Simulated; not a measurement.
# P2K6, r2SCAN: a self-consistent calculation at fixed positions

Program: an electronic-structure code (development build), plane waves with its own PAW datasets. The cell is disordered. It was generated, and needn't be a real material.

## Input

Lengths are in Å, energies in eV and positions fractional. Keys for the starting density, mixing and convergence are left out.

```yaml
crystal:
  lattice:
    - [7.315713, -0.646307, 0.315876]
    - [1.759378, 5.636441, 0.334953]
    - [-1.077153, 0.963806, 7.509047]
  atoms:
    - { symbol: P, position: [0.561474, 0.789853, 0.620467] }
    - { symbol: P, position: [0.128947, 0.304889, 0.511207] }
    - { symbol: K, position: [0.034035, 0.89606, 0.305492] }
    - { symbol: K, position: [0.751262, 0.205844, 0.608107] }
    - { symbol: K, position: [0.965711, 0.43657, 0.983954] }
    - { symbol: K, position: [0.597861, 0.691859, 0.241741] }
    - { symbol: K, position: [0.480779, 0.269986, 0.976999] }
    - { symbol: K, position: [0.215883, 0.870897, 0.81433] }
kpoints:
  mp_grid: { grid: [3, 3, 3], shift: [0.0, 0.5, 0.0] }
magnetization:
  spin_polarized: false
scf:
  occupations: { method: fermi_dirac }
  lower_state_search: "off"
hamiltonian:
  pseudopotentials: { kind: paw }
  xc: r2scan
basis:
  ecutwfc: 500
```

## Result

- Free energy: -10771.6220 eV per cell, -1346.4528 eV per atom (its zero depends on the PAW datasets)
- Energy extrapolated to zero smearing: -10771.5273 eV per cell
- Valence electrons: 64
- k-points at the start of the run: 14
- Spin: not polarised

Electrons near each atom are the smooth valence density's integral over a sphere (radii in Å: P 1.39, K 1.40). The spheres may overlap, only waves up to 11 Å⁻¹ are summed, and the values aren't ionic charges.

| Atom | Electrons |
|---|---|
| P 1 | 4.11 |
| P 2 | 4.07 |
| K 3 | 7.84 |
| K 4 | 7.87 |
| K 5 | 7.82 |
| K 6 | 7.85 |
| K 7 | 7.82 |
| K 8 | 7.88 |

Long-wave Fourier components of the smooth valence density, as its integral over the cell times exp(-iG·r), in electrons:

| h k l | d, Å | Re | Im |
|---|---|---|---|
| 0 0 1 | 7.501 | 2.24 | 2.41 |
| 1 0 0 | 7.106 | 1.84 | 2.23 |
| 0 1 0 | 5.700 | 2.23 | -0.40 |
| 1 0 -1 | 5.570 | -5.97 | -2.99 |
| 1 1 0 | 5.058 | 5.88 | -7.14 |
| 0 1 1 | 4.940 | 0.80 | 0.20 |
| 1 0 1 | 4.827 | 1.36 | -6.81 |
| 1 1 1 | 4.279 | -5.93 | 4.93 |
| 0 1 -1 | 4.221 | -15.9 | -4.72 |
| 1 1 -1 | 4.114 | -5.24 | -1.21 |
| 1 -1 0 | 4.014 | -3.03 | -3.68 |
| 1 -1 -1 | 3.865 | -5.00 | 4.66 |
| 0 0 2 | 3.751 | 0.93 | 1.58 |
| 2 0 0 | 3.553 | 8.62 | -10.6 |

This state isn't known to be the ground state.
